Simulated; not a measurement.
# NiSr7S8, r2SCAN: a self-consistent calculation at fixed positions

Program: an electronic-structure code (development build), plane waves with its own PAW datasets. The cell is a crystal's, with a point defect. It was generated, and needn't be a real material.

## Input

Lengths are in Å, energies in eV and positions fractional. Keys for the starting density, mixing and convergence are left out.

```yaml
crystal:
  lattice:
    - [0.0, 6.07911201, 6.07911201]
    - [6.07911201, 0.0, 6.07911201]
    - [6.07911201, 6.07911201, 0.0]
  atoms:
    - { symbol: Ni, position: [0.0, 0.0, 0.0], spin: 2.0 }
    - { symbol: Sr, position: [0.0, 0.0, 0.5] }
    - { symbol: Sr, position: [0.0, 0.5, 0.0] }
    - { symbol: Sr, position: [0.0, 0.5, 0.5] }
    - { symbol: Sr, position: [0.5, 0.0, 0.0] }
    - { symbol: Sr, position: [0.5, 0.0, 0.5] }
    - { symbol: Sr, position: [0.5, 0.5, 0.0] }
    - { symbol: Sr, position: [0.5, 0.5, 0.5] }
    - { symbol: S, position: [0.25, 0.25, 0.25] }
    - { symbol: S, position: [0.25, 0.25, 0.75] }
    - { symbol: S, position: [0.25, 0.75, 0.25] }
    - { symbol: S, position: [0.25, 0.75, 0.75] }
    - { symbol: S, position: [0.75, 0.25, 0.25] }
    - { symbol: S, position: [0.75, 0.25, 0.75] }
    - { symbol: S, position: [0.75, 0.75, 0.25] }
    - { symbol: S, position: [0.75, 0.75, 0.75] }
kpoints:
  mp_grid: { grid: [3, 3, 3], shift: [0.0, 0.0, 0.0] }
magnetization:
  spin_polarized: true
scf:
  occupations: { method: fermi_dirac, width: 0.0371 }
hamiltonian:
  pseudopotentials: { kind: paw }
  xc: r2scan
basis:
  ecutwfc: 500
```

## Result

- Free energy: -38010.3422 eV per cell, -2375.6464 eV per atom (its zero depends on the PAW datasets)
- Energy extrapolated to zero smearing: -38010.3422 eV per cell
- Valence electrons: 136
- k-points at the start of the run: 4
- Spin: collinear
- Total spin moment of the cell: about 2.0 μB

Electrons near each atom are the smooth valence density's integral over a sphere (radii in Å: Ni 1.38, Sr 1.40, S 1.32). The spheres may overlap, only waves up to 11 Å⁻¹ are summed, and the values aren't ionic charges. The spin moments are the program's own, from other spheres that don't overlap.

| Atom | Electrons | Spin moment, μB |
|---|---|---|
| Ni 1 | 16.51 | 1.58 |
| Sr 2 | 8.00 | 0.00 |
| Sr 3 | 8.00 | 0.00 |
| Sr 4 | 8.00 | 0.00 |
| Sr 5 | 8.00 | 0.00 |
| Sr 6 | 8.00 | 0.00 |
| Sr 7 | 8.00 | 0.00 |
| Sr 8 | 8.00 | 0.02 |
| S 9 | 5.37 | 0.00 |
| S 10 | 5.32 | 0.06 |
| S 11 | 5.32 | 0.06 |
| S 12 | 5.32 | 0.06 |
| S 13 | 5.32 | 0.06 |
| S 14 | 5.32 | 0.06 |
| S 15 | 5.32 | 0.06 |
| S 16 | 5.37 | 0.00 |

Long-wave Fourier components of the smooth valence density, as its integral over the cell times exp(-iG·r), in electrons:

| h k l | d, Å | Re | Im |
|---|---|---|---|
| 0 0 1 | 7.020 | 8.54 | 0.00 |
| 0 1 0 | 7.020 | 8.54 | 0.00 |
| 1 0 0 | 7.020 | 8.54 | 0.00 |
| 1 1 1 | 7.020 | 8.54 | 0.00 |
| 0 1 1 | 6.079 | 8.53 | 0.00 |
| 1 0 1 | 6.079 | 8.53 | 0.00 |
| 1 1 0 | 6.079 | 8.53 | 0.00 |
| 0 1 -1 | 4.299 | 8.82 | 0.00 |
| 1 0 -1 | 4.299 | 8.82 | 0.00 |
| 1 1 2 | 4.299 | 8.82 | 0.00 |
| 1 2 1 | 4.299 | 8.82 | 0.00 |
| 1 -1 0 | 4.299 | 8.82 | 0.00 |
| 2 1 1 | 4.299 | 8.82 | 0.00 |
| 0 1 2 | 3.666 | 8.86 | 0.00 |

This state isn't known to be the ground state.
